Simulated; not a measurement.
# PbF6K2, a composed functional: a self-consistent calculation at fixed positions

Program: an electronic-structure code (development build), plane waves with its own PAW datasets. The cell is a known structure type with other elements put in, at an estimated volume. It was generated, and needn't be a real material.

## Input

Lengths are in Å, energies in eV and positions fractional. Keys for the starting density, mixing and convergence are left out.

```yaml
crystal:
  lattice:
    - [3.055937, 5.293035, 0.0]
    - [-3.055937, 5.293035, 0.0]
    - [0.0, 0.0, 4.8116]
  atoms:
    - { symbol: Pb, position: [0.0, 0.0, 0.0] }
    - { symbol: F, position: [0.3151, 0.8425, 0.2231] }
    - { symbol: F, position: [0.8424, 0.3151, 0.2231] }
    - { symbol: F, position: [0.8425, 0.8424, 0.2231] }
    - { symbol: F, position: [0.1576, 0.1575, 0.7769] }
    - { symbol: F, position: [0.1575, 0.6849, 0.7769] }
    - { symbol: F, position: [0.6849, 0.1576, 0.7769] }
    - { symbol: K, position: [0.3333, 0.3334, 0.2971] }
    - { symbol: K, position: [0.6667, 0.6666, 0.7029] }
kpoints:
  mp_grid: { grid: [4, 4, 4], shift: [0.0, 0.0, 0.5] }
magnetization:
  spin_polarized: false
scf:
  occupations: { method: fermi_dirac, width: 0.044 }
  lower_state_search: "off"
hamiltonian:
  pseudopotentials: { kind: paw }
  xc: { exchange: { pbe: 0.85, rpbe: 0.15 }, correlation: pbe }
basis:
  ecutwfc: 420
```

## Result

- Free energy: -19841.6649 eV per cell, -2204.6294 eV per atom (its zero depends on the PAW datasets)
- Energy extrapolated to zero smearing: -19841.6649 eV per cell
- Valence electrons: 74
- k-points at the start of the run: 20
- Spin: not polarised

Electrons near each atom are the smooth valence density's integral over a sphere (radii in Å: Pb 1.40, F 0.96, K 1.40). The spheres may overlap, only waves up to 11 Å⁻¹ are summed, and the values aren't ionic charges.

| Atom | Electrons |
|---|---|
| Pb 1 | 12.80 |
| F 2 | 6.73 |
| F 3 | 6.73 |
| F 4 | 6.73 |
| F 5 | 6.73 |
| F 6 | 6.73 |
| F 7 | 6.73 |
| K 8 | 7.78 |
| K 9 | 7.78 |

Long-wave Fourier components of the smooth valence density, as its integral over the cell times exp(-iG·r), in electrons:

| h k l | d, Å | Re | Im |
|---|---|---|---|
| 0 1 0 | 5.293 | 12.9 | 0.00 |
| 1 0 0 | 5.293 | 12.9 | 0.00 |
| 1 1 0 | 5.293 | 12.9 | 0.00 |
| 0 0 1 | 4.812 | 12.9 | 0.00 |
| 0 1 1 | 3.560 | 10.9 | 0.00 |
| 0 1 -1 | 3.560 | 12.3 | 0.00 |
| 1 0 1 | 3.560 | 10.9 | 0.00 |
| 1 0 -1 | 3.560 | 12.3 | 0.00 |
| 1 1 1 | 3.560 | 12.3 | 0.00 |
| 1 1 -1 | 3.560 | 10.9 | 0.00 |
| 1 2 0 | 3.056 | 6.97 | -0.01 |
| 1 -1 0 | 3.056 | 6.97 | -0.01 |
| 2 1 0 | 3.056 | 6.97 | 0.01 |
| 0 2 0 | 2.647 | -13.1 | 0.00 |

This state isn't known to be the ground state.
